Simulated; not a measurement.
# Si2Ni2Be, a composed functional: a self-consistent calculation at fixed positions

Program: an electronic-structure code (development build), plane waves with its own PAW datasets. The cell is a known structure type with other elements put in, then strained and with its atoms displaced. It was generated, and needn't be a real material.

## Input

Lengths are in Å, energies in eV and positions fractional. Keys for the starting density, mixing and convergence are left out.

```yaml
crystal:
  lattice:
    - [0.01791, 3.751585, -0.035764]
    - [3.741096, 0.01791, 0.00937]
    - [1.86873, 1.925866, -4.308548]
  atoms:
    - { symbol: Si, position: [0.384677, 0.375798, 0.248678] }
    - { symbol: Si, position: [0.622362, 0.633657, 0.749119] }
    - { symbol: Ni, position: [0.762818, 0.254497, 0.49829] }
    - { symbol: Ni, position: [0.25621, 0.738452, 0.491347] }
    - { symbol: Be, position: [0.987505, 0.999458, 0.005615] }
kpoints:
  mp_grid: { grid: [5, 5, 4], shift: [0.5, 0.0, 0.0] }
magnetization:
  spin_polarized: false
scf:
  occupations: { method: fermi_dirac }
  lower_state_search: "off"
hamiltonian:
  pseudopotentials: { kind: paw }
  xc: { exchange: r2scan, correlation: pbesol }
basis:
  ecutwfc: 500
```

## Result

- Free energy: -13074.5487 eV per cell, -2614.9097 eV per atom (its zero depends on the PAW datasets)
- Energy extrapolated to zero smearing: -13074.5154 eV per cell
- Valence electrons: 46
- k-points at the start of the run: 51
- Spin: not polarised

Electrons near each atom are the smooth valence density's integral over a sphere (radii in Å: Si 1.40, Ni 1.38, Be 1.31). The spheres may overlap, only waves up to 11 Å⁻¹ are summed, and the values aren't ionic charges.

| Atom | Electrons |
|---|---|
| Si 1 | 4.46 |
| Si 2 | 4.34 |
| Ni 3 | 18.48 |
| Ni 4 | 18.49 |
| Be 5 | 1.29 |

Long-wave Fourier components of the smooth valence density, as its integral over the cell times exp(-iG·r), in electrons:

| h k l | d, Å | Re | Im |
|---|---|---|---|
| 0 0 1 | 4.295 | -30.1 | -1.06 |
| 1 0 1 | 3.462 | -2.78 | 0.11 |
| 0 1 0 | 3.436 | -3.01 | 0.03 |
| 0 1 1 | 3.423 | 0.46 | 0.14 |
| 1 0 0 | 3.414 | -1.06 | 0.08 |
| 1 1 1 | 2.662 | -23.8 | 0.07 |
| 1 -1 0 | 2.636 | -23.8 | 2.16 |
| 1 0 2 | 2.297 | 2.02 | 0.01 |
| 0 1 -1 | 2.279 | 1.12 | -0.02 |
| 1 1 2 | 2.272 | 23.1 | 0.64 |
| 0 1 2 | 2.268 | -1.76 | -0.22 |
| 1 -1 1 | 2.264 | 23.1 | -1.15 |
| 1 0 -1 | 2.255 | 0.40 | 0.02 |
| 1 1 0 | 2.252 | 23.0 | -0.84 |

This state isn't known to be the ground state.
